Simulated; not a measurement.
# Re2B6As2, RPBE: a self-consistent calculation at fixed positions

Program: an electronic-structure code (development build), plane waves with its own PAW datasets. The cell is a known structure type with other elements put in, at an estimated volume. It was generated, and needn't be a real material.

## Input

Lengths are in Å, energies in eV and positions fractional. Keys for the starting density, mixing and convergence are left out.

```yaml
crystal:
  lattice:
    - [6.639303, 0.0, 0.0]
    - [0.0, 3.08136, 0.0]
    - [-1.060939, 0.0, 5.168477]
  atoms:
    - { symbol: Re, position: [0.2909, 0.25, 0.8236] }
    - { symbol: Re, position: [0.7091, 0.75, 0.1764] }
    - { symbol: B, position: [0.992, 0.25, 0.41] }
    - { symbol: B, position: [0.008, 0.75, 0.59] }
    - { symbol: As, position: [0.7783, 0.25, 0.6903] }
    - { symbol: As, position: [0.2217, 0.75, 0.3097] }
    - { symbol: B, position: [0.996, 0.25, 0.085] }
    - { symbol: B, position: [0.004, 0.75, 0.915] }
    - { symbol: B, position: [0.475, 0.25, 0.416] }
    - { symbol: B, position: [0.525, 0.75, 0.584] }
kpoints:
  mp_grid: { grid: [3, 6, 4], shift: [0.5, 0.5, 0.5] }
magnetization:
  spin_polarized: false
scf:
  occupations: { method: methfessel_paxton, width: 0.1114 }
  lower_state_search: "off"
hamiltonian:
  pseudopotentials: { kind: paw }
  xc: rpbe
basis:
  ecutwfc: 420
```

## Result

- Free energy: -32417.1080 eV per cell, -3241.7108 eV per atom (its zero depends on the PAW datasets)
- Energy extrapolated to zero smearing: -32417.1072 eV per cell
- Valence electrons: 78
- k-points at the start of the run: 18
- Spin: not polarised

Electrons near each atom are the smooth valence density's integral over a sphere (radii in Å: Re 1.40, B 1.15, As 1.40). The spheres may overlap, only waves up to 11 Å⁻¹ are summed, and the values aren't ionic charges.

| Atom | Electrons |
|---|---|
| Re 1 | 13.35 |
| Re 2 | 13.35 |
| B 3 | 3.35 |
| B 4 | 3.35 |
| As 5 | 14.51 |
| As 6 | 14.51 |
| B 7 | 3.35 |
| B 8 | 3.35 |
| B 9 | 3.07 |
| B 10 | 3.07 |

Long-wave Fourier components of the smooth valence density, as its integral over the cell times exp(-iG·r), in electrons:

| h k l | d, Å | Re | Im |
|---|---|---|---|
| 1 0 0 | 6.504 | 3.24 | 0.00 |
| 0 0 1 | 5.168 | -2.48 | 0.00 |
| 1 0 -1 | 4.512 | 2.55 | 0.00 |
| 1 0 1 | 3.700 | -4.18 | 0.00 |
| 2 0 0 | 3.252 | -26.0 | 0.00 |
| 2 0 -1 | 3.042 | 11.4 | 0.00 |
| 1 1 0 | 2.785 | 3.93 | 0.00 |
| 1 -1 0 | 2.785 | -3.93 | 0.00 |
| 0 1 1 | 2.647 | 26.1 | 0.00 |
| 0 1 -1 | 2.647 | -26.1 | 0.00 |
| 1 0 -2 | 2.587 | -22.3 | 0.00 |
| 0 0 2 | 2.584 | -18.4 | 0.00 |
| 1 1 -1 | 2.545 | -10.6 | 0.00 |
| 1 -1 -1 | 2.545 | 10.6 | 0.00 |

This state isn't known to be the ground state.
